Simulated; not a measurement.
# Sc4Cr4O4C4, PBE +U: a self-consistent calculation at fixed positions

Program: an electronic-structure code (development build), plane waves with its own PAW datasets. The cell is a known structure type with other elements put in, at an estimated volume. It was generated, and needn't be a real material.

## Input

Lengths are in Å, energies in eV and positions fractional. Keys for the starting density, mixing and convergence are left out.

```yaml
crystal:
  lattice:
    - [1.6063621, 0.92743224, 9.89339376]
    - [-1.6063621, 2.78229473, 0.0]
    - [1.6063621, 4.63715722, -9.89339376]
  atoms:
    - { symbol: Sc, position: [0.0, 0.0, 0.0] }
    - { symbol: Sc, position: [0.5, 0.0, 0.5] }
    - { symbol: Sc, position: [0.0, 0.5, 0.5] }
    - { symbol: Sc, position: [0.5, 0.5, 0.0] }
    - { symbol: Cr, position: [0.47838, 0.73919, 0.26081], spin: 3.0 }
    - { symbol: Cr, position: [0.97838, 0.73919, 0.76081], spin: 3.0 }
    - { symbol: Cr, position: [0.02162, 0.26081, 0.23919], spin: -3.0 }
    - { symbol: Cr, position: [0.52162, 0.26081, 0.73919], spin: -3.0 }
    - { symbol: O, position: [0.39944, 0.19972, 0.80028] }
    - { symbol: O, position: [0.89944, 0.19972, 0.30028] }
    - { symbol: O, position: [0.10056, 0.80028, 0.69972] }
    - { symbol: O, position: [0.60056, 0.80028, 0.19972] }
    - { symbol: C, position: [0.23632, 0.61816, 0.38184] }
    - { symbol: C, position: [0.73632, 0.61816, 0.88184] }
    - { symbol: C, position: [0.26368, 0.38184, 0.11816] }
    - { symbol: C, position: [0.76368, 0.38184, 0.61816] }
kpoints:
  mp_grid: { grid: [4, 6, 4], shift: [0.0, 0.0, 0.5] }
magnetization:
  spin_polarized: true
scf:
  occupations: { method: fermi_dirac }
hamiltonian:
  pseudopotentials: { kind: paw }
  xc: pbe
  hubbard:
    projectors: all-electron-ortho-atomic
    sites:
      - { species: Cr, l: d, u_eff: 4.86 }
      - { species: O, l: p, u_eff: 3.49 }
basis:
  ecutwfc: 420
```

## Result

- Free energy: -25318.5472 eV per cell, -1582.4092 eV per atom (its zero depends on the PAW datasets)
- Energy extrapolated to zero smearing: -25318.4866 eV per cell
- Valence electrons: 140
- k-points at the start of the run: 48
- Spin: collinear
- Total spin moment of the cell: about 0.0 μB

Electrons near each atom are the smooth valence density's integral over a sphere (radii in Å: Sc 1.40, Cr 1.40, O 0.95, C 1.06). The spheres may overlap, only waves up to 11 Å⁻¹ are summed, and the values aren't ionic charges. The spin moments are the program's own, from other spheres that don't overlap.

| Atom | Electrons | Spin moment, μB |
|---|---|---|
| Sc 1 | 10.03 | 0.00 |
| Sc 2 | 10.03 | 0.00 |
| Sc 3 | 10.08 | 0.00 |
| Sc 4 | 10.08 | 0.00 |
| Cr 5 | 14.32 | 2.38 |
| Cr 6 | 14.32 | 2.38 |
| Cr 7 | 14.32 | -2.38 |
| Cr 8 | 14.32 | -2.38 |
| O 9 | 5.90 | 0.01 |
| O 10 | 5.90 | 0.01 |
| O 11 | 5.90 | -0.01 |
| O 12 | 5.90 | -0.01 |
| C 13 | 3.96 | 0.41 |
| C 14 | 3.96 | 0.41 |
| C 15 | 3.96 | -0.41 |
| C 16 | 3.96 | -0.41 |

Long-wave Fourier components of the smooth valence density, as its integral over the cell times exp(-iG·r), in electrons:

| h k l | d, Å | Re | Im |
|---|---|---|---|
| 1 0 -1 | 9.893 | 1.35 | 0.00 |
| 2 0 -2 | 4.947 | -5.16 | 0.00 |
| 3 0 -3 | 3.298 | -27.2 | 0.00 |
| 1 0 1 | 2.770 | -3.51 | 0.00 |
| 0 1 2 | 2.770 | -3.51 | 0.00 |
| 0 1 0 | 2.770 | -3.51 | 0.00 |
| 0 0 2 | 2.735 | -24.6 | 0.00 |
| 1 1 1 | 2.735 | -24.6 | 0.00 |
| 1 -1 -1 | 2.735 | -24.6 | 0.00 |
| 2 0 0 | 2.605 | 51.7 | 0.00 |
| 1 -1 -3 | 2.605 | 51.7 | 0.00 |
| 1 1 -1 | 2.605 | 51.7 | 0.00 |
| 1 0 -3 | 2.519 | 11.7 | 0.00 |
| 2 1 0 | 2.519 | 11.7 | 0.00 |

This state isn't known to be the ground state.
